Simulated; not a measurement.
# Au8In4Rb2, a composed functional: a self-consistent calculation at fixed positions

Program: an electronic-structure code (development build), plane waves with its own PAW datasets. The cell is strained, with displaced atoms. It was generated, and needn't be a real material.

## Input

Lengths are in Å, energies in eV and positions fractional. Keys for the starting density, mixing and convergence are left out.

```yaml
crystal:
  lattice:
    - [-4.459857, 4.442742, 4.242691]
    - [4.391478, -4.445906, 4.173052]
    - [4.482334, 4.468383, -4.24607]
  atoms:
    - { symbol: Au, position: [0.013249, 0.484399, 0.755383] }
    - { symbol: Au, position: [0.492829, 0.697246, 0.489111] }
    - { symbol: Au, position: [0.67365, 0.139213, 0.169499] }
    - { symbol: Au, position: [0.177677, 0.979703, 0.534172] }
    - { symbol: Au, position: [0.51574, 0.316871, 0.508091] }
    - { symbol: Au, position: [0.014918, 0.534995, 0.237474] }
    - { symbol: Au, position: [0.824744, 0.010089, 0.505305] }
    - { symbol: Au, position: [0.317316, 0.834724, 0.791633] }
    - { symbol: In, position: [0.631968, 0.090527, 0.778546] }
    - { symbol: In, position: [0.120461, 0.346415, 0.486094] }
    - { symbol: In, position: [0.382368, 0.869945, 0.249706] }
    - { symbol: In, position: [0.86472, 0.634961, 0.473989] }
    - { symbol: Rb, position: [0.249102, 0.267971, 0.034599] }
    - { symbol: Rb, position: [0.744563, 0.761984, 0.013414] }
kpoints:
  mp_grid: { grid: [3, 3, 3], shift: [0.0, 0.0, 0.0] }
magnetization:
  spin_polarized: false
scf:
  occupations: { method: gaussian, width: 0.1099 }
  lower_state_search: "off"
hamiltonian:
  pseudopotentials: { kind: paw }
  xc: { exchange: rpw86, correlation: pbe }
basis:
  ecutwfc: 420
```

## Result

- Free energy: -135024.4704 eV per cell, -9644.6050 eV per atom (its zero depends on the PAW datasets)
- Energy extrapolated to zero smearing: -135024.4505 eV per cell
- Valence electrons: 222
- k-points at the start of the run: 14
- Spin: not polarised

Electrons near each atom are the smooth valence density's integral over a sphere (radii in Å: Au 1.40, In 1.40, Rb 1.40). The spheres may overlap, only waves up to 11 Å⁻¹ are summed, and the values aren't ionic charges.

| Atom | Electrons |
|---|---|
| Au 1 | 17.91 |
| Au 2 | 17.96 |
| Au 3 | 17.92 |
| Au 4 | 17.97 |
| Au 5 | 17.77 |
| Au 6 | 17.92 |
| Au 7 | 17.96 |
| Au 8 | 18.06 |
| In 9 | 11.62 |
| In 10 | 11.60 |
| In 11 | 11.52 |
| In 12 | 11.68 |
| Rb 13 | 7.50 |
| Rb 14 | 7.51 |

Long-wave Fourier components of the smooth valence density, as its integral over the cell times exp(-iG·r), in electrons:

| h k l | d, Å | Re | Im |
|---|---|---|---|
| 0 0 1 | 6.303 | -58.6 | 0.29 |
| 1 -1 0 | 6.272 | -48.9 | 7.73 |
| 1 0 -1 | 6.156 | -16.3 | 1.67 |
| 0 1 -1 | 6.120 | 4.70 | -9.85 |
| 1 0 0 | 6.116 | -0.22 | -1.18 |
| 0 1 0 | 6.056 | 10.2 | 6.49 |
| 1 -1 1 | 4.455 | -23.3 | 0.84 |
| 1 -1 -1 | 4.436 | -27.0 | 4.78 |
| 1 1 -1 | 4.207 | -27.9 | 1.41 |
| 1 0 -2 | 3.619 | -17.9 | 10.1 |
| 0 1 -2 | 3.616 | 25.2 | 1.74 |
| 2 -1 -1 | 3.606 | 27.8 | -0.24 |
| 2 -1 0 | 3.603 | -18.3 | 1.92 |
| 1 0 1 | 3.594 | 10.8 | 3.30 |

This state isn't known to be the ground state.
